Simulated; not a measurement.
# TmPd2Na, PBE: a self-consistent calculation at fixed positions

Program: an electronic-structure code (development build), plane waves with its own PAW datasets. The cell is a known structure type with other elements put in, at an estimated volume. It was generated, and needn't be a real material.

## Input

Lengths are in Å, energies in eV and positions fractional. Keys for the starting density, mixing and convergence are left out.

```yaml
crystal:
  lattice:
    - [3.77140557, 0.0, 0.0]
    - [-1.88570329, 3.26613373, 0.0]
    - [-1.88570329, 1.08870854, 6.34599498]
  atoms:
    - { symbol: Tm, position: [0.0, 0.0, 0.0] }
    - { symbol: Pd, position: [0.25731, 0.74269, 0.77193] }
    - { symbol: Pd, position: [0.74269, 0.25731, 0.22807] }
    - { symbol: Na, position: [0.5, 0.5, 0.5] }
kpoints:
  mp_grid: { grid: [6, 6, 3], shift: [0.0, 0.0, 0.5] }
magnetization:
  spin_polarized: true
scf:
  occupations: { method: fermi_dirac }
hamiltonian:
  pseudopotentials: { kind: paw }
  xc: pbe
basis:
  ecutwfc: 420
```

## Result

- Free energy: -28343.7494 eV per cell, -7085.9374 eV per atom (its zero depends on the PAW datasets)
- Energy extrapolated to zero smearing: -28343.6326 eV per cell
- Valence electrons: 68
- k-points at the start of the run: 34
- Spin: collinear
- Total spin moment of the cell: about 1.6 μB

Electrons near each atom are the smooth valence density's integral over a sphere (radii in Å: Tm 1.40, Pd 1.40, Na 1.40). The spheres may overlap, only waves up to 11 Å⁻¹ are summed, and the values aren't ionic charges. The spin moments are the program's own, from other spheres that don't overlap.

| Atom | Electrons | Spin moment, μB |
|---|---|---|
| Tm 1 | 21.24 | 1.55 |
| Pd 2 | 17.42 | 0.03 |
| Pd 3 | 17.42 | 0.03 |
| Na 4 | 8.51 | 0.00 |

Long-wave Fourier components of the smooth valence density, as its integral over the cell times exp(-iG·r), in electrons:

| h k l | d, Å | Re | Im |
|---|---|---|---|
| 0 0 1 | 6.346 | 17.0 | 0.00 |
| 1 0 0 | 3.219 | 8.35 | 0.00 |
| 1 -1 -1 | 3.219 | 8.35 | 0.00 |
| 0 1 0 | 3.219 | 8.35 | 0.00 |
| 0 0 2 | 3.173 | -0.40 | 0.00 |
| 0 1 1 | 3.089 | -1.07 | 0.00 |
| 1 0 -1 | 3.089 | -1.07 | 0.00 |
| 1 -1 0 | 3.089 | -1.08 | 0.00 |
| 1 0 1 | 2.693 | 41.9 | 0.00 |
| 0 1 -1 | 2.693 | 41.9 | 0.00 |
| 1 -1 -2 | 2.693 | 41.9 | 0.00 |
| 1 0 -2 | 2.479 | 3.24 | 0.00 |
| 1 -1 1 | 2.479 | 3.24 | 0.00 |
| 0 1 2 | 2.479 | 3.24 | 0.00 |

This state isn't known to be the ground state. An open f shell has many self-consistent states, and a run often ends in a higher one.
